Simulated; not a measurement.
# Ta2K4S8Ag2, r2SCAN: a self-consistent calculation at fixed positions

Program: an electronic-structure code (development build), plane waves with its own PAW datasets. The cell is a known structure type with other elements put in, at an estimated volume, with no exact symmetry. It was generated, and needn't be a real material.

## Input

Lengths are in Å, energies in eV and positions fractional. Keys for the starting density, mixing and convergence are left out.

```yaml
crystal:
  lattice:
    - [-5.76062239, 0.00570842, -0.00889515]
    - [2.89729809, 0.01151242, 11.05561695]
    - [2.87395766, 6.43479386, 0.01282056]
  atoms:
    - { symbol: Ta, position: [0.366872, 0.7505, 0.734896] }
    - { symbol: Ta, position: [0.639569, 0.253826, 0.252593] }
    - { symbol: K, position: [0.551086, 0.108859, 0.761654] }
    - { symbol: K, position: [0.18625, 0.378901, 0.754245] }
    - { symbol: K, position: [0.429658, 0.894361, 0.22864] }
    - { symbol: K, position: [0.796948, 0.620462, 0.239841] }
    - { symbol: S, position: [0.237594, 0.129541, 0.029799] }
    - { symbol: S, position: [0.880743, 0.127399, 0.442677] }
    - { symbol: S, position: [0.578507, 0.378107, 0.467443] }
    - { symbol: S, position: [0.810729, 0.367061, 0.051516] }
    - { symbol: S, position: [0.751129, 0.869008, 0.955896] }
    - { symbol: S, position: [0.123932, 0.87262, 0.544998] }
    - { symbol: S, position: [0.469648, 0.628198, 0.556161] }
    - { symbol: S, position: [0.206847, 0.638627, 0.94807] }
    - { symbol: Ag, position: [0.859209, 0.763664, 0.73768] }
    - { symbol: Ag, position: [0.111033, 0.237444, 0.238587] }
kpoints:
  mp_grid: { grid: [4, 2, 3], shift: [0.5, 0.5, 0.0] }
magnetization:
  spin_polarized: false
scf:
  occupations: { method: fermi_dirac }
  lower_state_search: "off"
hamiltonian:
  pseudopotentials: { kind: paw }
  xc: r2scan
basis:
  ecutwfc: 500
```

## Result

- Free energy: -48531.0907 eV per cell, -3033.1932 eV per atom (its zero depends on the PAW datasets)
- Energy extrapolated to zero smearing: -48531.0907 eV per cell
- Valence electrons: 148
- k-points at the start of the run: 12
- Spin: not polarised

Electrons near each atom are the smooth valence density's integral over a sphere (radii in Å: Ta 1.40, K 1.40, S 1.32, Ag 1.40). The spheres may overlap, only waves up to 11 Å⁻¹ are summed, and the values aren't ionic charges.

| Atom | Electrons |
|---|---|
| Ta 1 | 11.74 |
| Ta 2 | 11.61 |
| K 3 | 7.83 |
| K 4 | 7.82 |
| K 5 | 7.83 |
| K 6 | 7.82 |
| S 7 | 5.42 |
| S 8 | 5.54 |
| S 9 | 5.35 |
| S 10 | 5.56 |
| S 11 | 5.49 |
| S 12 | 5.57 |
| S 13 | 5.50 |
| S 14 | 5.50 |
| Ag 15 | 18.35 |
| Ag 16 | 18.28 |

Long-wave Fourier components of the smooth valence density, as the integral over the cell of the density times exp(-iG·r), in electrons:

| h k l | d, Å | Re | Im |
|---|---|---|---|
| 0 1 0 | 11.051 | 3.87 | 0.18 |
| 0 0 1 | 6.438 | 1.11 | 0.83 |
| 0 1 1 | 5.569 | -41.3 | -2.85 |
| 0 1 -1 | 5.556 | 43.9 | -2.79 |
| 0 2 0 | 5.526 | -51.5 | 0.76 |
| 1 -1 0 | 5.121 | 4.65 | 1.90 |
| 1 0 0 | 5.117 | 2.91 | 2.92 |
| 1 -1 -1 | 5.116 | -2.56 | -0.47 |
| 1 0 -1 | 5.107 | 1.48 | 0.79 |
| 1 -2 -1 | 4.286 | -14.3 | -2.14 |
| 1 -2 0 | 4.286 | -12.2 | -3.02 |
| 1 1 0 | 4.279 | -10.1 | -5.15 |
| 1 1 -1 | 4.270 | 12.9 | 2.45 |
| 0 2 1 | 4.198 | -4.53 | -1.07 |

This state isn't known to be the ground state.
